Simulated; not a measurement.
# Mn2Sr2Tl4, a composed functional: a self-consistent calculation at fixed positions

Program: an electronic-structure code (development build), plane waves with its own PAW datasets. The cell is a known structure type with other elements put in, then strained and with its atoms displaced. It was generated, and needn't be a real material.

## Input

Lengths are in Å, energies in eV and positions fractional. Keys for the starting density, mixing and convergence are left out.

```yaml
crystal:
  lattice:
    - [-0.03744, 4.658635, -0.028319]
    - [4.588308, -0.03744, 0.073697]
    - [2.08934, 2.382107, -11.478564]
  atoms:
    - { symbol: Mn, position: [0.757032, 0.262883, 0.499297] }
    - { symbol: Mn, position: [0.236393, 0.705779, 0.5002] }
    - { symbol: Sr, position: [0.078357, 0.076303, 0.769782] }
    - { symbol: Sr, position: [0.868387, 0.91975, 0.244676] }
    - { symbol: Tl, position: [0.28221, 0.344312, 0.352005] }
    - { symbol: Tl, position: [0.709504, 0.731502, 0.645096] }
    - { symbol: Tl, position: [0.507284, 0.042064, 0.003511] }
    - { symbol: Tl, position: [0.041575, 0.523108, 0.998032] }
kpoints:
  mp_grid: { grid: [4, 4, 2], shift: [0.0, 0.5, 0.0] }
magnetization:
  spin_polarized: false
scf:
  occupations: { method: fermi_dirac, width: 0.079 }
  lower_state_search: "off"
hamiltonian:
  pseudopotentials: { kind: paw }
  xc: { exchange: slater, correlation: lda }
basis:
  ecutwfc: 420
```

## Result

- Free energy: -59152.5283 eV per cell, -7394.0660 eV per atom (its zero depends on the PAW datasets)
- Energy extrapolated to zero smearing: -59152.3506 eV per cell
- Valence electrons: 102
- k-points at the start of the run: 16
- Spin: not polarised

Electrons near each atom are the smooth valence density's integral over a sphere (radii in Å: Mn 1.40, Sr 1.40, Tl 1.40). The spheres may overlap, only waves up to 11 Å⁻¹ are summed, and the values aren't ionic charges.

| Atom | Electrons |
|---|---|
| Mn 1 | 14.06 |
| Mn 2 | 14.08 |
| Sr 3 | 8.00 |
| Sr 4 | 7.98 |
| Tl 5 | 11.42 |
| Tl 6 | 11.40 |
| Tl 7 | 11.27 |
| Tl 8 | 11.28 |

Long-wave Fourier components of the smooth valence density, as its integral over the cell times exp(-iG·r), in electrons:

| h k l | d, Å | Re | Im |
|---|---|---|---|
| 0 0 1 | 11.496 | -18.0 | -0.37 |
| 0 0 2 | 5.748 | 27.5 | 1.15 |
| 1 0 1 | 4.576 | -5.32 | -1.09 |
| 1 0 0 | 4.555 | 7.36 | -0.37 |
| 0 1 0 | 4.525 | 0.51 | 0.16 |
| 0 1 1 | 4.470 | 1.16 | 1.11 |
| 1 0 2 | 4.002 | 10.7 | -1.09 |
| 0 1 -1 | 3.992 | 15.9 | -4.75 |
| 1 0 -1 | 3.960 | 7.72 | -3.34 |
| 0 1 2 | 3.881 | 3.06 | -5.07 |
| 0 0 3 | 3.832 | 7.05 | 0.45 |
| 0 1 -2 | 3.301 | -25.5 | 1.38 |
| 1 -1 0 | 3.294 | -12.1 | 6.45 |
| 1 0 3 | 3.292 | -17.8 | -1.54 |

This state isn't known to be the ground state.
